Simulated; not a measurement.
# Pt, r2SCAN: a self-consistent calculation at fixed positions

Program: an electronic-structure code (development build), plane waves with its own PAW datasets. The cell is a known structure type with other elements put in, at an estimated volume. It was generated, and needn't be a real material.

## Input

Lengths are in Å, energies in eV and positions fractional. Keys for the starting density, mixing and convergence are left out.

```yaml
crystal:
  lattice:
    - [0.0, 2.029949, 2.029949]
    - [2.029949, 0.0, 2.029949]
    - [2.029949, 2.029949, 0.0]
  atoms:
    - { symbol: Pt, position: [0.0, 0.0, 0.0] }
kpoints:
  mp_grid: { grid: [8, 8, 8], shift: [0.0, 0.0, 0.0] }
magnetization:
  spin_polarized: false
scf:
  occupations: { method: fermi_dirac }
  lower_state_search: "off"
hamiltonian:
  pseudopotentials: { kind: paw }
  xc: r2scan
basis:
  ecutwfc: 500
```

## Result

- Free energy: -12536.7025 eV per cell, -12536.7025 eV per atom (its zero depends on the PAW datasets)
- Energy extrapolated to zero smearing: -12536.6693 eV per cell
- Valence electrons: 18
- k-points at the start of the run: 29
- Spin: not polarised

Electrons near each atom are the smooth valence density's integral over a sphere (radii in Å: Pt 1.40). The spheres may overlap, only waves up to 11 Å⁻¹ are summed, and the values aren't ionic charges.

| Atom | Electrons |
|---|---|
| Pt 1 | 16.88 |

Long-wave Fourier components of the smooth valence density, as its integral over the cell times exp(-iG·r), in electrons:

| h k l | d, Å | Re | Im |
|---|---|---|---|
| 0 0 1 | 2.344 | 8.16 | 0.00 |
| 0 1 0 | 2.344 | 8.16 | 0.00 |
| 1 0 0 | 2.344 | 8.16 | 0.00 |
| 1 1 1 | 2.344 | 8.16 | 0.00 |
| 0 1 1 | 2.030 | 6.55 | 0.00 |
| 1 0 1 | 2.030 | 6.55 | 0.00 |
| 1 1 0 | 2.030 | 6.55 | 0.00 |
| 0 1 -1 | 1.435 | 2.94 | 0.00 |
| 1 0 -1 | 1.435 | 2.94 | 0.00 |
| 1 1 2 | 1.435 | 2.94 | 0.00 |
| 1 2 1 | 1.435 | 2.94 | 0.00 |
| 1 -1 0 | 1.435 | 2.94 | 0.00 |
| 2 1 1 | 1.435 | 2.94 | 0.00 |
| 0 1 2 | 1.224 | 1.62 | 0.00 |

This state isn't known to be the ground state.
